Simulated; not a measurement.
# ThPd2Ge2, r2SCAN +U with spin-orbit coupling: a self-consistent calculation at fixed positions

Program: an electronic-structure code (development build), plane waves with its own PAW datasets. The cell is strained, with displaced atoms. It was generated, and needn't be a real material.

## Input

Lengths are in Å, energies in eV and positions fractional. Keys for the starting density, mixing and convergence are left out.

```yaml
crystal:
  lattice:
    - [0.037275, 4.230977, 0.010006]
    - [4.31063, 0.037275, 0.040637]
    - [2.126154, 2.122357, -4.931152]
  atoms:
    - { symbol: Th, position: [0.989782, 0.984023, 0.996912] }
    - { symbol: Pd, position: [0.776253, 0.209933, 0.5241] }
    - { symbol: Pd, position: [0.222386, 0.808879, 0.480361] }
    - { symbol: Ge, position: [0.371768, 0.354944, 0.259316] }
    - { symbol: Ge, position: [0.621626, 0.612293, 0.800194] }
kpoints:
  mp_grid: { grid: [5, 5, 4], shift: [0.5, 0.5, 0.0] }
magnetization:
  noncollinear: true
  spin_orbit: true
scf:
  occupations: { method: fermi_dirac, width: 0.0129 }
hamiltonian:
  pseudopotentials: { kind: paw_fr }
  xc: r2scan
  hubbard:
    projectors: all-electron-ortho-atomic
    sites: [{ species: Th, l: f, u: 7.6, j: 0.36 }]
basis:
  ecutwfc: 500
```

## Result

- Free energy: -35772.2833 eV per cell, -7154.4567 eV per atom (its zero depends on the PAW datasets)
- Energy extrapolated to zero smearing: -35772.2829 eV per cell
- Valence electrons: 76
- k-points at the start of the run: 51
- Spin: spinor wavefunctions, with every site's spin moment under 0.01 μB

Electrons near each atom are the smooth valence density's integral over a sphere (radii in Å: Th 1.40, Pd 1.40, Ge 1.40). The spheres may overlap, only waves up to 11 Å⁻¹ are summed, and the values aren't ionic charges.

| Atom | Electrons |
|---|---|
| Th 1 | 8.41 |
| Pd 2 | 17.68 |
| Pd 3 | 17.71 |
| Ge 4 | 13.66 |
| Ge 5 | 13.43 |

Eigenvalues of the Hubbard occupation matrices (spin and orbital together):

- Th 1 5f: 0.01 0.01 0.01 0.01 0.01 0.01 0.02 0.02 0.02 0.02 0.02 0.02 0.02 0.02

Long-wave Fourier components of the smooth valence density, as its integral over the cell times exp(-iG·r), in electrons:

| h k l | d, Å | Re | Im |
|---|---|---|---|
| 0 0 1 | 4.956 | -19.6 | 0.00 |
| 0 1 0 | 3.980 | -0.85 | -1.47 |
| 0 1 1 | 3.925 | -16.8 | 2.55 |
| 1 0 0 | 3.897 | -5.22 | 0.09 |
| 1 0 1 | 3.885 | -19.9 | 3.45 |
| 1 1 1 | 3.046 | -0.59 | 1.14 |
| 1 -1 0 | 2.993 | 2.30 | -3.05 |
| 0 1 -1 | 2.646 | 4.45 | 3.87 |
| 1 1 0 | 2.614 | 22.7 | -0.77 |
| 1 0 -1 | 2.610 | 12.6 | 2.35 |
| 0 1 2 | 2.598 | 11.5 | -1.99 |
| 1 0 2 | 2.598 | 19.8 | -3.03 |
| 1 1 2 | 2.576 | 27.3 | -2.39 |
| 1 -1 1 | 2.574 | 20.8 | 0.30 |

This state isn't known to be the ground state.
